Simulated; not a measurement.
# Mg2Te2, PBE: a self-consistent calculation at fixed positions

Program: an electronic-structure code (development build), plane waves with its own PAW datasets. The cell matches entry 9008870 of the Crystallography Open Database, at 0.983 times its volume per atom.

## Input

Lengths are in Å, energies in eV and positions fractional. Keys for the starting density, mixing and convergence are left out.

```yaml
crystal:
  lattice:
    - [2.247242, 3.892333, 0.0]
    - [-2.247242, 3.892333, 0.0]
    - [0.0, 0.0, 7.288622]
  atoms:
    - { symbol: Mg, position: [0.33333, 0.33334, 0.0] }
    - { symbol: Mg, position: [0.66666, 0.66667, 0.5] }
    - { symbol: Te, position: [0.33333, 0.33334, 0.385] }
    - { symbol: Te, position: [0.66666, 0.66667, 0.885] }
kpoints:
  mp_grid: { grid: [5, 5, 3], shift: [0.0, 0.0, 0.0] }
magnetization:
  spin_polarized: false
scf:
  occupations: { method: fermi_dirac }
  lower_state_search: "off"
hamiltonian:
  pseudopotentials: { kind: paw }
  xc: pbe
basis:
  ecutwfc: 420
```

## Result

- Free energy: -17810.9334 eV per cell, -4452.7334 eV per atom (its zero depends on the PAW datasets)
- Energy extrapolated to zero smearing: -17810.9334 eV per cell
- Valence electrons: 52
- k-points at the start of the run: 10
- Spin: not polarised

Electrons near each atom are the smooth valence density's integral over a sphere (radii in Å: Mg 1.40, Te 1.40). The spheres may overlap, only waves up to 11 Å⁻¹ are summed, and the values aren't ionic charges.

| Atom | Electrons |
|---|---|
| Mg 1 | 8.97 |
| Mg 2 | 8.97 |
| Te 3 | 14.29 |
| Te 4 | 14.29 |

Long-wave Fourier components of the smooth valence density, as its integral over the cell times exp(-iG·r), in electrons:

| h k l | d, Å | Re | Im |
|---|---|---|---|
| 1 1 0 | 3.892 | -19.3 | 0.00 |
| 0 1 0 | 3.892 | -19.3 | 0.00 |
| 1 0 0 | 3.892 | -19.3 | 0.00 |
| 0 0 2 | 3.644 | 18.0 | 21.8 |
| 1 1 1 | 3.433 | 12.1 | -0.77 |
| 1 1 -1 | 3.433 | -12.1 | -0.77 |
| 0 1 1 | 3.433 | -12.1 | 0.77 |
| 0 1 -1 | 3.433 | 12.1 | 0.77 |
| 1 0 1 | 3.433 | -12.1 | 0.77 |
| 1 0 -1 | 3.433 | 12.1 | 0.77 |
| 0 1 2 | 2.660 | -7.78 | -8.30 |
| 0 1 -2 | 2.660 | -7.78 | 8.30 |
| 1 0 2 | 2.660 | -7.78 | -8.30 |
| 1 0 -2 | 2.660 | -7.78 | 8.30 |

This state isn't known to be the ground state.
